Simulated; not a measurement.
# In2Sb4S7Br2, PBE: a self-consistent calculation at fixed positions

Program: an electronic-structure code (development build), plane waves with its own PAW datasets. The cell is a crystal's, with a point defect. It was generated, and needn't be a real material.

## Input

Lengths are in Å, energies in eV and positions fractional. Keys for the starting density, mixing and convergence are left out.

```yaml
crystal:
  lattice:
    - [-0.067143, 3.835103, -0.018481]
    - [9.698504, -2.092719, -0.064948]
    - [-4.185912, 2.042842, -10.108201]
  atoms:
    - { symbol: In, position: [0.33452, 0.122832, 0.443531] }
    - { symbol: In, position: [0.591213, 0.875417, 0.585472] }
    - { symbol: Sb, position: [0.051512, 0.293556, 0.205734] }
    - { symbol: Sb, position: [0.913031, 0.710676, 0.792654] }
    - { symbol: Sb, position: [0.721264, 0.314794, 0.902706] }
    - { symbol: Sb, position: [0.310438, 0.696748, 0.087418] }
    - { symbol: S, position: [0.194191, 0.082976, 0.641183] }
    - { symbol: S, position: [0.790067, 0.904128, 0.337244] }
    - { symbol: S, position: [0.345919, 0.502247, 0.854985] }
    - { symbol: S, position: [0.635267, 0.511378, 0.135217] }
    - { symbol: S, position: [0.90247, 0.824936, 0.003744] }
    - { symbol: S, position: [0.483225, 0.12073, 0.191101] }
    - { symbol: S, position: [0.518913, 0.885616, 0.787908] }
    - { symbol: Br, position: [0.868938, 0.315394, 0.532209] }
    - { symbol: Br, position: [0.109441, 0.653682, 0.440475] }
kpoints:
  mp_grid: { grid: [5, 2, 2], shift: [0.0, 0.5, 0.5] }
magnetization:
  spin_polarized: false
scf:
  occupations: { method: fermi_dirac }
  lower_state_search: "off"
hamiltonian:
  pseudopotentials: { kind: paw }
  xc: pbe
basis:
  ecutwfc: 420
```

## Result

- Free energy: -49016.5166 eV per cell, -3267.7678 eV per atom (its zero depends on the PAW datasets)
- Energy extrapolated to zero smearing: -49016.4936 eV per cell
- Valence electrons: 142
- k-points at the start of the run: 10
- Spin: not polarised

Electrons near each atom are the smooth valence density's integral over a sphere (radii in Å: In 1.40, Sb 1.40, S 1.32, Br 1.40). The spheres may overlap, only waves up to 11 Å⁻¹ are summed, and the values aren't ionic charges.

| Atom | Electrons |
|---|---|
| In 1 | 11.54 |
| In 2 | 11.58 |
| Sb 3 | 12.94 |
| Sb 4 | 13.25 |
| Sb 5 | 12.82 |
| Sb 6 | 12.94 |
| S 7 | 5.39 |
| S 8 | 5.19 |
| S 9 | 5.28 |
| S 10 | 5.26 |
| S 11 | 5.60 |
| S 12 | 5.31 |
| S 13 | 5.52 |
| Br 14 | 6.16 |
| Br 15 | 6.06 |

Long-wave Fourier components of the smooth valence density, as its integral over the cell times exp(-iG·r), in electrons:

| h k l | d, Å | Re | Im |
|---|---|---|---|
| 0 0 1 | 10.130 | 6.35 | 1.49 |
| 0 1 0 | 8.964 | 2.75 | 5.51 |
| 0 1 -1 | 8.458 | -9.58 | 5.11 |
| 0 1 1 | 5.735 | -40.5 | 7.24 |
| 0 1 -2 | 5.345 | -4.47 | 5.66 |
| 0 0 2 | 5.065 | 2.88 | -2.13 |
| 0 2 -1 | 4.817 | -3.83 | 4.58 |
| 0 2 0 | 4.482 | -30.5 | 3.60 |
| 0 2 -2 | 4.229 | 1.37 | -2.10 |
| 0 1 2 | 3.839 | 10.0 | -3.23 |
| 1 -1 1 | 3.768 | 8.40 | -0.15 |
| 1 0 0 | 3.710 | 0.54 | 2.08 |
| 1 -1 0 | 3.650 | -11.6 | 0.52 |
| 0 1 -3 | 3.639 | -15.4 | 8.38 |

This state isn't known to be the ground state.
